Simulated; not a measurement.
# Ga4Co4, HSE06: a self-consistent calculation at fixed positions

Program: an electronic-structure code (development build), plane waves with its own PAW datasets. The cell is strained, with displaced atoms. It was generated, and needn't be a real material.

## Input

Lengths are in Å, energies in eV and positions fractional. Keys for the starting density, mixing and convergence are left out.

```yaml
crystal:
  lattice:
    - [5.7895, 2.942808, 0.018516]
    - [0.055511, 5.774594, -0.006649]
    - [0.010921, -0.003325, 2.852726]
  atoms:
    - { symbol: Ga, position: [0.257862, 0.120234, 0.490025] }
    - { symbol: Ga, position: [0.245854, 0.628152, 0.499422] }
    - { symbol: Ga, position: [0.750068, 0.37305, 0.48765] }
    - { symbol: Ga, position: [0.744585, 0.874345, 0.494167] }
    - { symbol: Co, position: [0.99291, 0.999947, 0.992976] }
    - { symbol: Co, position: [0.003821, 0.501916, 0.011144] }
    - { symbol: Co, position: [0.490341, 0.254863, 0.981052] }
    - { symbol: Co, position: [0.49981, 0.742243, 0.989546] }
kpoints:
  mp_grid: { grid: [2, 2, 4], shift: [0, 0, 0] }
magnetization:
  spin_polarized: false
scf:
  occupations: { method: fermi_dirac }
hamiltonian:
  pseudopotentials: { kind: paw }
  xc: hse06
basis:
  ecutwfc: 420
```

## Result

The hybrid ran on the mesh above. Its free energy and density were then corrected to a 3×4×6 mesh, by adding the change that a PBE run showed between the two meshes.

- Free energy: -35630.3145 eV per cell, -4453.7893 eV per atom (its zero depends on the PAW datasets)
- Valence electrons: 120
- k-points at the start of the run: 12
- Spin: not polarised

Electrons near each atom are the smooth valence density's integral over a sphere (radii in Å: Ga 1.40, Co 1.39). The spheres may overlap, only waves up to 11 Å⁻¹ are summed, and the values aren't ionic charges.

| Atom | Electrons |
|---|---|
| Ga 1 | 12.33 |
| Ga 2 | 12.37 |
| Ga 3 | 12.32 |
| Ga 4 | 12.33 |
| Co 5 | 16.91 |
| Co 6 | 16.92 |
| Co 7 | 16.95 |
| Co 8 | 16.95 |

Long-wave Fourier components of the smooth valence density, as its integral over the cell times exp(-iG·r), in electrons:

| h k l | d, Å | Re | Im |
|---|---|---|---|
| 1 0 0 | 5.761 | -0.66 | -0.64 |
| 1 1 0 | 5.202 | -0.11 | 1.25 |
| 0 1 0 | 5.122 | -0.76 | 0.51 |
| 2 1 0 | 3.227 | 1.62 | 2.29 |
| 1 -1 0 | 3.170 | 0.68 | 0.24 |
| 1 2 0 | 2.887 | 14.1 | 0.63 |
| 2 0 0 | 2.880 | 14.1 | 1.88 |
| 0 0 1 | 2.853 | 13.9 | 0.36 |
| 2 2 0 | 2.601 | 1.06 | -1.65 |
| 1 0 1 | 2.564 | 0.98 | -2.88 |
| 0 2 0 | 2.561 | -0.03 | -0.68 |
| 1 0 -1 | 2.549 | 0.09 | 1.94 |
| 1 1 1 | 2.503 | -0.64 | 2.27 |
| 1 1 -1 | 2.500 | 1.71 | -0.56 |

This state isn't known to be the ground state.
